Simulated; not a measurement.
# Bi2Ni2I6, PBE: a self-consistent calculation at fixed positions

Program: an electronic-structure code (development build), plane waves with its own PAW datasets. The cell is a known structure type with other elements put in, at an estimated volume. It was generated, and needn't be a real material.

## Input

Lengths are in Å, energies in eV and positions fractional. Keys for the starting density, mixing and convergence are left out.

```yaml
crystal:
  lattice:
    - [7.696462, 0.0, 0.0]
    - [-3.848231, 6.665333, 0.0]
    - [0.0, 0.0, 6.423695]
  atoms:
    - { symbol: Bi, position: [0.3333, 0.6667, 0.75] }
    - { symbol: Bi, position: [0.6666, 0.3333, 0.25] }
    - { symbol: Ni, position: [0.0, 0.0, 0.0] }
    - { symbol: Ni, position: [0.0, 0.0, 0.5] }
    - { symbol: I, position: [0.15752, 0.31504, 0.25] }
    - { symbol: I, position: [0.84248, 0.15752, 0.75] }
    - { symbol: I, position: [0.68496, 0.84248, 0.25] }
    - { symbol: I, position: [0.84248, 0.68496, 0.75] }
    - { symbol: I, position: [0.15752, 0.84248, 0.25] }
    - { symbol: I, position: [0.31504, 0.15752, 0.75] }
kpoints:
  mp_grid: { grid: [3, 3, 3], shift: [0.0, 0.0, 0.0] }
magnetization:
  spin_polarized: false
scf:
  occupations: { method: cold, width: 0.2585 }
  lower_state_search: "off"
hamiltonian:
  pseudopotentials: { kind: paw }
  xc: pbe
basis:
  ecutwfc: 420
```

## Result

- Free energy: -81547.8244 eV per cell, -8154.7824 eV per atom (its zero depends on the PAW datasets)
- Energy extrapolated to zero smearing: -81547.8002 eV per cell
- Valence electrons: 168
- k-points at the start of the run: 8
- Spin: not polarised

Electrons near each atom are the smooth valence density's integral over a sphere (radii in Å: Bi 1.40, Ni 1.38, I 1.40). The spheres may overlap, only waves up to 11 Å⁻¹ are summed, and the values aren't ionic charges.

| Atom | Electrons |
|---|---|
| Bi 1 | 12.54 |
| Bi 2 | 12.54 |
| Ni 3 | 17.59 |
| Ni 4 | 17.59 |
| I 5 | 15.06 |
| I 6 | 15.06 |
| I 7 | 15.06 |
| I 8 | 15.06 |
| I 9 | 15.06 |
| I 10 | 15.06 |

Long-wave Fourier components of the smooth valence density, as its integral over the cell times exp(-iG·r), in electrons:

| h k l | d, Å | Re | Im |
|---|---|---|---|
| 0 1 0 | 6.665 | 41.9 | 0.00 |
| 1 0 0 | 6.665 | 41.9 | 0.00 |
| 1 -1 0 | 6.665 | 41.9 | 0.00 |
| 0 1 1 | 4.625 | 1.09 | 0.00 |
| 0 1 -1 | 4.625 | -1.09 | 0.00 |
| 1 0 1 | 4.625 | -1.10 | 0.01 |
| 1 0 -1 | 4.625 | 1.10 | -0.01 |
| 1 -1 1 | 4.625 | 1.10 | -0.01 |
| 1 -1 -1 | 4.625 | -1.10 | 0.01 |
| 1 1 0 | 3.848 | 25.9 | 0.01 |
| 1 -2 0 | 3.848 | 25.9 | 0.01 |
| 2 -1 0 | 3.848 | 25.9 | 0.01 |
| 0 2 0 | 3.333 | -12.7 | 0.00 |
| 2 0 0 | 3.333 | -12.7 | -0.01 |

This state isn't known to be the ground state.
